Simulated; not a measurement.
# W2Fe2O8, r2SCAN: a self-consistent calculation at fixed positions

Program: an electronic-structure code (development build), plane waves with its own PAW datasets. The cell is a slab in vacuum. It was generated, and needn't be a real material.

## Input

Lengths are in Å, energies in eV and positions fractional. Keys for the starting density, mixing and convergence are left out.

```yaml
crystal:
  lattice:
    - [5.045014, 0.0, 0.0]
    - [-0.034486, -5.813838, 0.0]
    - [0.0, 0.0, 20.80535082]
  atoms:
    - { symbol: W, position: [0.245821, 0.184498, 0.58984423] }
    - { symbol: W, position: [0.726506, 0.814862, 0.59145125] }
    - { symbol: Fe, position: [0.748999, 0.316778, 0.47313295] }
    - { symbol: Fe, position: [0.243778, 0.678813, 0.47704434] }
    - { symbol: O, position: [0.577436, 0.107824, 0.40854875] }
    - { symbol: O, position: [0.914473, 0.107676, 0.5404272] }
    - { symbol: O, position: [0.409154, 0.903698, 0.54209288] }
    - { symbol: O, position: [0.091652, 0.911639, 0.40941216] }
    - { symbol: O, position: [0.089333, 0.382899, 0.41820659] }
    - { symbol: O, position: [0.39964, 0.382979, 0.53187238] }
    - { symbol: O, position: [0.910257, 0.624825, 0.52969442] }
    - { symbol: O, position: [0.594584, 0.60792, 0.4169218] }
kpoints:
  mp_grid: { grid: [4, 3, 1], shift: [0.5, 0.0, 0.0] }
magnetization:
  spin_polarized: false
scf:
  occupations: { method: fermi_dirac }
  lower_state_search: "off"
hamiltonian:
  pseudopotentials: { kind: paw }
  xc: r2scan
efield:
  axis: 3
  dipole_correction: true
basis:
  ecutwfc: 500
```

## Result

- Free energy: -34287.6777 eV per cell, -2857.3065 eV per atom (its zero depends on the PAW datasets)
- Energy extrapolated to zero smearing: -34287.3210 eV per cell
- Valence electrons: 108
- k-points at the start of the run: 6
- Spin: not polarised

Electrons near each atom are the smooth valence density's integral over a sphere (radii in Å: W 1.40, Fe 1.40, O 0.95). The spheres may overlap, only waves up to 11 Å⁻¹ are summed, and the values aren't ionic charges.

| Atom | Electrons |
|---|---|
| W 1 | 12.45 |
| W 2 | 12.25 |
| Fe 3 | 15.39 |
| Fe 4 | 15.35 |
| O 5 | 5.20 |
| O 6 | 5.63 |
| O 7 | 5.67 |
| O 8 | 5.17 |
| O 9 | 5.27 |
| O 10 | 5.68 |
| O 11 | 5.63 |
| O 12 | 5.26 |

Long-wave Fourier components of the smooth valence density, as the integral over the cell of the density times exp(-iG·r), in electrons:

| h k l | d, Å | Re | Im |
|---|---|---|---|
| 0 0 1 | 20.805 | -98.0 | 2.70 |
| 0 0 2 | 10.403 | 71.8 | -3.47 |
| 0 0 3 | 6.935 | -39.0 | 1.97 |
| 0 1 0 | 5.814 | -1.36 | -1.05 |
| 0 1 1 | 5.599 | 2.41 | 7.69 |
| 0 1 -1 | 5.599 | 3.93 | -5.85 |
| 0 0 4 | 5.201 | 9.55 | 0.54 |
| 0 1 2 | 5.075 | -6.44 | -12.4 |
| 0 1 -2 | 5.075 | -8.98 | 11.3 |
| 1 0 0 | 5.045 | -0.69 | -0.78 |
| 1 0 1 | 4.903 | 0.72 | 0.12 |
| 1 0 -1 | 4.903 | 0.05 | 1.52 |
| 1 0 2 | 4.539 | -0.32 | 0.25 |
| 1 0 -2 | 4.539 | 1.10 | -2.06 |

This state isn't known to be the ground state. Spin polarisation was switched off, and a magnetic state may lie much lower.
